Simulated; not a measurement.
# N2CCl2Sr2, PBE: a self-consistent calculation at fixed positions

Program: an electronic-structure code (development build), plane waves with its own PAW datasets. The cell is strained, with displaced atoms. It was generated, and needn't be a real material.

## Input

Lengths are in Å, energies in eV and positions fractional. Keys for the starting density, mixing and convergence are left out.

```yaml
crystal:
  lattice:
    - [-0.004148, 4.131157, -0.048321]
    - [4.857432, -2.070274, -0.030182]
    - [1.078985, 0.080676, -7.078643]
  atoms:
    - { symbol: "N", position: [0.132942, 0.232649, 0.555648] }
    - { symbol: "N", position: [0.860403, 0.76678, 0.439947] }
    - { symbol: C, position: [0.014585, 0.985927, 0.50267] }
    - { symbol: Cl, position: [0.372533, 0.730559, 0.854193] }
    - { symbol: Cl, position: [0.63001, 0.247751, 0.140299] }
    - { symbol: Sr, position: [0.320577, 0.637176, 0.265668] }
    - { symbol: Sr, position: [0.689351, 0.363317, 0.723826] }
kpoints:
  mp_grid: { grid: [5, 4, 3], shift: [0.5, 0.0, 0.5] }
magnetization:
  spin_polarized: false
scf:
  occupations: { method: fermi_dirac }
  lower_state_search: "off"
hamiltonian:
  pseudopotentials: { kind: paw }
  xc: pbe
basis:
  ecutwfc: 420
```

## Result

- Free energy: -10277.0343 eV per cell, -1468.1478 eV per atom (its zero depends on the PAW datasets)
- Energy extrapolated to zero smearing: -10277.0343 eV per cell
- Valence electrons: 48
- k-points at the start of the run: 31
- Spin: not polarised

Electrons near each atom are the smooth valence density's integral over a sphere (radii in Å: N 1.02, C 1.06, Cl 1.28, Sr 1.40). The spheres may overlap, only waves up to 11 Å⁻¹ are summed, and the values aren't ionic charges.

| Atom | Electrons |
|---|---|
| N 1 | 5.18 |
| N 2 | 5.33 |
| C 3 | 4.95 |
| Cl 4 | 6.27 |
| Cl 5 | 6.27 |
| Sr 6 | 8.06 |
| Sr 7 | 8.07 |

Long-wave Fourier components of the smooth valence density, as the integral over the cell of the density times exp(-iG·r), in electrons:

| h k l | d, Å | Re | Im |
|---|---|---|---|
| 0 0 1 | 7.065 | -6.82 | 0.02 |
| 0 1 0 | 4.792 | -5.74 | 0.19 |
| 0 1 1 | 4.302 | 1.88 | -0.52 |
| 1 -1 0 | 3.801 | -2.17 | 0.30 |
| 1 0 0 | 3.785 | -3.17 | 0.07 |
| 0 1 -1 | 3.697 | -7.03 | 0.41 |
| 0 0 2 | 3.532 | -4.27 | -0.68 |
| 1 0 1 | 3.462 | -13.2 | 0.15 |
| 1 -1 -1 | 3.409 | -14.5 | 0.81 |
| 1 -1 1 | 3.289 | -7.79 | 0.74 |
| 1 0 -1 | 3.224 | -6.92 | -0.32 |
| 0 1 2 | 3.092 | -5.07 | -0.47 |
| 1 0 2 | 2.700 | 12.0 | 0.12 |
| 0 1 -2 | 2.646 | 18.6 | -0.13 |

This state isn't known to be the ground state.
